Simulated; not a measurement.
# Bi6Au12, a composed functional: a self-consistent calculation at fixed positions

Program: an electronic-structure code (development build), plane waves with its own PAW datasets. The cell is a slab in vacuum. It was generated, and needn't be a real material.

## Input

Lengths are in Å, energies in eV and positions fractional. Keys for the starting density, mixing and convergence are left out.

```yaml
crystal:
  lattice:
    - [5.773356, 0.0, 0.0]
    - [2.876497, 4.981255, 0.0]
    - [0.0, 0.0, 29.67496135]
  atoms:
    - { symbol: Bi, position: [0.209693, 0.174977, 0.34765663] }
    - { symbol: Bi, position: [0.53784, 0.511702, 0.50912466] }
    - { symbol: Bi, position: [0.841849, 0.886102, 0.66042765] }
    - { symbol: Bi, position: [0.531834, 0.541342, 0.38759324] }
    - { symbol: Bi, position: [0.884794, 0.844981, 0.54103234] }
    - { symbol: Bi, position: [0.210393, 0.18764, 0.71356323] }
    - { symbol: Au, position: [0.697149, 0.672952, 0.28643677] }
    - { symbol: Au, position: [0.011134, 0.007819, 0.44450647] }
    - { symbol: Au, position: [0.353248, 0.353028, 0.60804252] }
    - { symbol: Au, position: [0.875983, 0.8278, 0.36774727] }
    - { symbol: Au, position: [0.194393, 0.179447, 0.52606837] }
    - { symbol: Au, position: [0.520521, 0.535543, 0.6882397] }
    - { symbol: Au, position: [0.699338, 0.208657, 0.28737875] }
    - { symbol: Au, position: [0.036341, 0.515627, 0.44762646] }
    - { symbol: Au, position: [0.415803, 0.839443, 0.60818019] }
    - { symbol: Au, position: [0.195874, 0.689073, 0.29142501] }
    - { symbol: Au, position: [0.518666, 0.999057, 0.44765265] }
    - { symbol: Au, position: [0.848725, 0.341048, 0.60391022] }
kpoints:
  mp_grid: { grid: [4, 4, 1], shift: [0.5, 0.0, 0.0] }
magnetization:
  spin_polarized: false
scf:
  occupations: { method: fermi_dirac, width: 0.0396 }
  lower_state_search: "off"
hamiltonian:
  pseudopotentials: { kind: paw }
  xc: { exchange: rpbe, correlation: lyp }
efield:
  axis: 3
  dipole_correction: true
  amplitude: 0.074
basis:
  ecutwfc: 420
```

## Result

- Free energy: -232164.3461 eV per cell, -12898.0192 eV per atom (its zero depends on the PAW datasets)
- Energy extrapolated to zero smearing: -232164.3287 eV per cell
- Valence electrons: 318
- k-points at the start of the run: 8
- Spin: not polarised

Electrons near each atom are the smooth valence density's integral over a sphere (radii in Å: Bi 1.40, Au 1.40). The spheres may overlap, only waves up to 11 Å⁻¹ are summed, and the values aren't ionic charges.

| Atom | Electrons |
|---|---|
| Bi 1 | 12.65 |
| Bi 2 | 12.69 |
| Bi 3 | 12.66 |
| Bi 4 | 12.68 |
| Bi 5 | 12.69 |
| Bi 6 | 12.63 |
| Au 7 | 17.75 |
| Au 8 | 17.82 |
| Au 9 | 17.79 |
| Au 10 | 17.83 |
| Au 11 | 17.80 |
| Au 12 | 17.68 |
| Au 13 | 17.74 |
| Au 14 | 17.82 |
| Au 15 | 17.83 |
| Au 16 | 17.75 |
| Au 17 | 17.81 |
| Au 18 | 17.82 |

Long-wave Fourier components of the smooth valence density, as its integral over the cell times exp(-iG·r), in electrons:

| h k l | d, Å | Re | Im |
|---|---|---|---|
| 0 0 1 | 29.675 | -210 | -22.0 |
| 0 0 2 | 14.838 | 14.8 | 5.37 |
| 0 0 3 | 9.892 | 64.8 | 21.7 |
| 0 0 4 | 7.419 | -11.6 | -9.33 |
| 0 0 5 | 5.935 | -30.6 | -31.7 |
| 1 0 0 | 5.000 | -4.30 | 2.76 |
| 1 1 0 | 4.991 | -0.03 | -4.64 |
| 0 1 0 | 4.981 | -2.10 | 4.86 |
| 0 0 6 | 4.946 | -7.60 | 45.9 |
| 1 0 1 | 4.930 | 16.5 | -13.1 |
| 1 0 -1 | 4.930 | -24.6 | 20.7 |
| 1 1 1 | 4.922 | 29.5 | 1.44 |
| 1 1 -1 | 4.922 | -12.3 | 7.60 |
| 0 1 1 | 4.912 | 19.2 | -4.38 |

This state isn't known to be the ground state.
